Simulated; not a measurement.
# Rb4Se, a composed functional: a self-consistent calculation at fixed positions

Program: an electronic-structure code (development build), plane waves with its own PAW datasets. The system is an isolated atom, molecule or cluster in a periodic box.

## Input

Lengths are in Å, energies in eV and positions fractional. Keys for the starting density, mixing and convergence are left out.

```yaml
crystal:
  lattice:
    - [13.837997, 0.0, 0.0]
    - [0.0, 14.050695, 0.0]
    - [0.0, 0.0, 17.31554]
  atoms:
    - { symbol: Rb, position: [0.501030333, 0.421750935, 0.500839608] }
    - { symbol: Rb, position: [0.369749096, 0.479631081, 0.295491041] }
    - { symbol: Rb, position: [0.630250904, 0.364151857, 0.704508959] }
    - { symbol: Se, position: [0.436182525, 0.492142866, 0.672383056] }
    - { symbol: Rb, position: [0.611334898, 0.635848143, 0.627799324] }
kpoints:
  mp_grid: { grid: [1, 1, 1], shift: [0.0, 0.0, 0.0] }
magnetization:
  spin_polarized: false
scf:
  occupations: { method: gaussian, width: 0.0795 }
  lower_state_search: "off"
hamiltonian:
  pseudopotentials: { kind: paw }
  xc: { exchange: r2scan, correlation: pbe }
basis:
  ecutwfc: 500
```

## Result

- Free energy: -18587.8987 eV per cell, -3717.5797 eV per atom (its zero depends on the PAW datasets)
- Energy extrapolated to zero smearing: -18587.8987 eV per cell
- Valence electrons: 52
- k-points at the start of the run: 1
- Spin: not polarised

Electrons near each atom are the smooth valence density's integral over a sphere (radii in Å: Rb 1.40, Se 1.40). The spheres may overlap, only waves up to 11 Å⁻¹ are summed, and the values aren't ionic charges.

| Atom | Electrons |
|---|---|
| Rb 1 | 7.48 |
| Rb 2 | 7.45 |
| Rb 3 | 7.47 |
| Se 4 | 14.94 |
| Rb 5 | 7.47 |

Long-wave Fourier components of the smooth valence density, as its integral over the cell times exp(-iG·r), in electrons:

| h k l | d, Å | Re | Im |
|---|---|---|---|
| 0 0 1 | 17.316 | -27.2 | 20.3 |
| 0 1 0 | 14.051 | -43.4 | -5.89 |
| 1 0 0 | 13.838 | -41.4 | -1.09 |
| 0 1 1 | 10.911 | 23.6 | -13.4 |
| 0 1 -1 | 10.911 | 21.4 | 17.6 |
| 1 0 1 | 10.810 | 13.5 | -18.2 |
| 1 0 -1 | 10.810 | 31.8 | 16.6 |
| 1 1 0 | 9.859 | 34.6 | 9.41 |
| 1 -1 0 | 9.859 | 35.6 | -0.04 |
| 0 0 2 | 8.658 | -14.3 | -20.7 |
| 1 1 1 | 8.568 | -12.2 | 12.5 |
| 1 1 -1 | 8.568 | -22.5 | -19.0 |
| 1 -1 1 | 8.568 | -14.4 | 13.4 |
| 1 -1 -1 | 8.568 | -26.9 | -10.9 |

This state isn't known to be the ground state.
